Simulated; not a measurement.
# Zn2LiRu, PBE: a self-consistent calculation at fixed positions

Program: an electronic-structure code (development build), plane waves with its own PAW datasets. The cell is a known structure type with other elements put in, then strained and with its atoms displaced. It was generated, and needn't be a real material.

## Input

Lengths are in Å, energies in eV and positions fractional. Keys for the starting density, mixing and convergence are left out.

```yaml
crystal:
  lattice:
    - [-0.012951, 2.910483, 2.827275]
    - [2.914625, -0.006128, 2.820453]
    - [2.916897, 2.905933, -0.0084]
  atoms:
    - { symbol: Zn, position: [0.249366, 0.233282, 0.254343] }
    - { symbol: Zn, position: [0.744234, 0.747802, 0.763831] }
    - { symbol: Li, position: [0.998462, 0.987387, 0.007842] }
    - { symbol: Ru, position: [0.508453, 0.494496, 0.495741] }
kpoints:
  mp_grid: { grid: [5, 5, 5], shift: [0.0, 0.5, 0.0] }
magnetization:
  spin_polarized: false
scf:
  occupations: { method: fermi_dirac, width: 0.0275 }
  lower_state_search: "off"
hamiltonian:
  pseudopotentials: { kind: paw }
  xc: pbe
basis:
  ecutwfc: 420
```

## Result

- Free energy: -12721.5042 eV per cell, -3180.3760 eV per atom (its zero depends on the PAW datasets)
- Energy extrapolated to zero smearing: -12721.5014 eV per cell
- Valence electrons: 43
- k-points at the start of the run: 63
- Spin: not polarised

Electrons near each atom are the smooth valence density's integral over a sphere (radii in Å: Zn 1.40, Li 1.40, Ru 1.40). The spheres may overlap, only waves up to 11 Å⁻¹ are summed, and the values aren't ionic charges.

| Atom | Electrons |
|---|---|
| Zn 1 | 11.71 |
| Zn 2 | 11.72 |
| Li 3 | 3.41 |
| Ru 4 | 15.44 |

Long-wave Fourier components of the smooth valence density, as its integral over the cell times exp(-iG·r), in electrons:

| h k l | d, Å | Re | Im |
|---|---|---|---|
| 1 0 0 | 3.342 | -8.87 | 0.59 |
| 0 0 1 | 3.335 | -8.05 | -0.43 |
| 0 1 0 | 3.331 | -7.75 | -0.15 |
| 1 1 1 | 3.322 | -9.62 | -0.03 |
| 0 1 1 | 2.922 | -5.23 | 0.61 |
| 1 0 1 | 2.911 | -5.26 | 0.29 |
| 1 1 0 | 2.828 | -5.24 | -1.31 |
| 1 -1 0 | 2.066 | 20.6 | -1.15 |
| 1 1 2 | 2.059 | 20.5 | -0.25 |
| 1 0 -1 | 2.038 | 20.3 | 0.61 |
| 0 1 -1 | 2.029 | 20.1 | 1.73 |
| 2 1 1 | 2.028 | 20.2 | 0.36 |
| 1 2 1 | 2.027 | 20.1 | 1.47 |
| 1 -1 -1 | 1.760 | -2.11 | 0.51 |

This state isn't known to be the ground state.
